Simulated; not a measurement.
# Ge2YbRh2, PBE: a self-consistent calculation at fixed positions

Program: an electronic-structure code (development build), plane waves with its own PAW datasets. The cell is strained, with displaced atoms. It was generated, and needn't be a real material.

## Input

Lengths are in Å, energies in eV and positions fractional. Keys for the starting density, mixing and convergence are left out.

```yaml
crystal:
  lattice:
    - [-0.015489, 4.19637, 0.059642]
    - [4.171818, -0.015489, 0.083978]
    - [1.974122, 2.016549, -5.004085]
  atoms:
    - { symbol: Ge, position: [0.392009, 0.381798, 0.261039] }
    - { symbol: Ge, position: [0.621856, 0.613206, 0.770264] }
    - { symbol: Yb, position: [0.023157, 0.015407, 0.979052] }
    - { symbol: Rh, position: [0.764749, 0.295298, 0.453744] }
    - { symbol: Rh, position: [0.295923, 0.793238, 0.461007] }
kpoints:
  mp_grid: { grid: [5, 5, 4], shift: [0.5, 0.5, 0.0] }
magnetization:
  spin_polarized: false
scf:
  occupations: { method: fermi_dirac }
  lower_state_search: "off"
hamiltonian:
  pseudopotentials: { kind: paw }
  xc: pbe
basis:
  ecutwfc: 420
```

## Result

- Free energy: -35193.8567 eV per cell, -7038.7713 eV per atom (its zero depends on the PAW datasets)
- Energy extrapolated to zero smearing: -35193.7769 eV per cell
- Valence electrons: 86
- k-points at the start of the run: 51
- Spin: not polarised

Electrons near each atom are the smooth valence density's integral over a sphere (radii in Å: Ge 1.40, Yb 1.40, Rh 1.40). The spheres may overlap, only waves up to 11 Å⁻¹ are summed, and the values aren't ionic charges.

| Atom | Electrons |
|---|---|
| Ge 1 | 13.86 |
| Ge 2 | 13.15 |
| Yb 3 | 22.01 |
| Rh 4 | 16.52 |
| Rh 5 | 16.46 |

Long-wave Fourier components of the smooth valence density, as its integral over the cell times exp(-iG·r), in electrons:

| h k l | d, Å | Re | Im |
|---|---|---|---|
| 0 0 1 | 5.071 | -6.63 | -4.99 |
| 1 0 0 | 3.917 | -0.45 | -1.51 |
| 0 1 0 | 3.913 | 2.05 | -2.01 |
| 1 0 1 | 3.837 | 6.92 | 2.08 |
| 0 1 1 | 3.802 | 3.22 | 1.88 |
| 1 -1 0 | 2.969 | 14.4 | -3.82 |
| 1 1 1 | 2.945 | 14.4 | -0.01 |
| 0 1 -1 | 2.680 | 26.9 | -2.44 |
| 1 0 -1 | 2.670 | 27.4 | -4.20 |
| 1 1 0 | 2.603 | 33.3 | -12.1 |
| 1 0 2 | 2.596 | 24.5 | -2.15 |
| 0 1 2 | 2.575 | 27.6 | 0.41 |
| 1 -1 1 | 2.572 | 32.4 | 7.57 |
| 1 -1 -1 | 2.553 | 33.1 | -5.87 |

This state isn't known to be the ground state.
